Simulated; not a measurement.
# SiKF6, PBE: a self-consistent calculation at fixed positions

Program: an electronic-structure code (development build), plane waves with its own PAW datasets. The cell is a known structure type with other elements put in, then strained and with its atoms displaced. It was generated, and needn't be a real material.

## Input

Lengths are in Å, energies in eV and positions fractional. Keys for the starting density, mixing and convergence are left out.

```yaml
crystal:
  lattice:
    - [4.662416, 0.042091, -0.009876]
    - [-0.604781, 4.581289, -0.017272]
    - [-0.662829, -0.762642, 4.60617]
  atoms:
    - { symbol: Si, position: [0.007633, 0.050721, 0.993886] }
    - { symbol: K, position: [0.487664, 0.508706, 0.523432] }
    - { symbol: F, position: [0.740804, 0.749422, 0.081318] }
    - { symbol: F, position: [0.085295, 0.765096, 0.776625] }
    - { symbol: F, position: [0.732334, 0.075415, 0.724974] }
    - { symbol: F, position: [0.238199, 0.252794, 0.887286] }
    - { symbol: F, position: [0.256653, 0.91722, 0.257027] }
    - { symbol: F, position: [0.923385, 0.279231, 0.287567] }
kpoints:
  mp_grid: { grid: [4, 4, 4], shift: [0.5, 0.0, 0.0] }
magnetization:
  spin_polarized: false
scf:
  occupations: { method: fermi_dirac }
  lower_state_search: "off"
hamiltonian:
  pseudopotentials: { kind: paw }
  xc: pbe
basis:
  ecutwfc: 420
```

## Result

- Free energy: -7027.7186 eV per cell, -878.4648 eV per atom (its zero depends on the PAW datasets)
- Energy extrapolated to zero smearing: -7027.6101 eV per cell
- Valence electrons: 55
- k-points at the start of the run: 32
- Spin: not polarised

Electrons near each atom are the smooth valence density's integral over a sphere (radii in Å: Si 1.40, K 1.40, F 0.96). The spheres may overlap, only waves up to 11 Å⁻¹ are summed, and the values aren't ionic charges.

| Atom | Electrons |
|---|---|
| Si 1 | 7.91 |
| K 2 | 7.87 |
| F 3 | 6.61 |
| F 4 | 6.75 |
| F 5 | 6.75 |
| F 6 | 6.87 |
| F 7 | 6.66 |
| F 8 | 6.72 |

Long-wave Fourier components of the smooth valence density, as its integral over the cell times exp(-iG·r), in electrons:

| h k l | d, Å | Re | Im |
|---|---|---|---|
| 0 0 1 | 4.602 | 3.91 | 2.13 |
| 1 0 0 | 4.565 | 5.43 | -0.94 |
| 0 1 0 | 4.523 | 5.57 | 0.08 |
| 1 0 -1 | 3.546 | 6.02 | 0.04 |
| 0 1 -1 | 3.532 | 5.25 | 1.69 |
| 1 -1 0 | 3.477 | 6.06 | 1.19 |
| 1 0 1 | 3.003 | 6.30 | -1.49 |
| 1 1 0 | 3.001 | 4.24 | -1.38 |
| 0 1 1 | 2.987 | 5.82 | 3.28 |
| 1 1 -1 | 2.811 | 5.66 | -0.43 |
| 1 -1 1 | 2.777 | 5.14 | 0.38 |
| 1 -1 -1 | 2.771 | 5.80 | -4.52 |
| 0 0 2 | 2.301 | -10.3 | 2.24 |
| 1 1 1 | 2.295 | -27.0 | 1.15 |

This state isn't known to be the ground state.
